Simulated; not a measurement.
# O2LiRh, PBE +U with spin-orbit coupling: a self-consistent calculation at fixed positions

Program: an electronic-structure code (development build), plane waves with its own PAW datasets. The cell is a crystal's, with a point defect. It was generated, and needn't be a real material.

## Input

Lengths are in Å, energies in eV and positions fractional. Keys for the starting density, mixing and convergence are left out.

```yaml
crystal:
  lattice:
    - [3.0418, -0.006358, 0.043205]
    - [-1.526406, 2.590522, -0.050043]
    - [-1.454542, 0.813793, 4.65855]
  atoms:
    - { symbol: O, position: [0.068456, 0.014602, 0.96351] }
    - { symbol: Li, position: [0.528371, 0.514495, 0.494885] }
    - { symbol: O, position: [0.241133, 0.751657, 0.757688] }
    - { symbol: Rh, position: [0.706982, 0.191344, 0.214669], spin: 1, spin_axis: [-0.29398, 0.16448, 0.94155] }
kpoints:
  mp_grid: { grid: [7, 7, 4], shift: [0.0, 0.0, 0.0] }
magnetization:
  noncollinear: true
  spin_orbit: true
scf:
  occupations: { method: fermi_dirac }
hamiltonian:
  pseudopotentials: { kind: paw_fr }
  xc: pbe
  hubbard:
    projectors: all-electron-ortho-atomic
    sites: [{ species: Rh, l: d, u_eff: 0.88 }]
basis:
  ecutwfc: 420
```

## Result

- Free energy: -7736.0323 eV per cell, -1934.0081 eV per atom (its zero depends on the PAW datasets)
- Energy extrapolated to zero smearing: -7735.9938 eV per cell
- Valence electrons: 32
- k-points at the start of the run: 196
- Spin: spinor wavefunctions, with every site's spin moment under 0.01 μB

Electrons near each atom are the smooth valence density's integral over a sphere (radii in Å: O 0.95, Li 1.40, Rh 1.40). The spheres may overlap, only waves up to 11 Å⁻¹ are summed, and the values aren't ionic charges.

| Atom | Electrons |
|---|---|
| O 1 | 5.51 |
| Li 2 | 4.25 |
| O 3 | 5.43 |
| Rh 4 | 16.53 |

Eigenvalues of the Hubbard occupation matrices (spin and orbital together):

- Rh 4 4d: 0.59 0.59 0.79 0.79 0.89 0.89 0.92 0.92 0.93 0.93

Long-wave Fourier components of the smooth valence density, as the integral over the cell of the density times exp(-iG·r), in electrons:

| h k l | d, Å | Re | Im |
|---|---|---|---|
| 0 0 1 | 4.687 | 5.96 | -7.09 |
| 1 0 0 | 2.579 | -0.55 | 3.92 |
| 1 -1 -1 | 2.565 | -1.74 | -6.62 |
| 0 1 0 | 2.554 | 5.43 | -4.85 |
| 1 -1 0 | 2.489 | -7.53 | -0.76 |
| 1 0 -1 | 2.442 | -7.90 | -3.44 |
| 0 1 1 | 2.411 | -5.58 | -4.24 |
| 0 0 2 | 2.344 | -6.40 | -1.61 |
| 1 0 1 | 2.113 | 14.1 | 2.71 |
| 0 1 -1 | 2.106 | 14.7 | -0.05 |
| 1 -1 -2 | 2.068 | 12.8 | -5.58 |
| 1 -1 1 | 1.955 | 0.58 | 3.50 |
| 1 0 -2 | 1.903 | -1.11 | -5.09 |
| 0 1 2 | 1.883 | -3.67 | 2.52 |

This state isn't known to be the ground state.
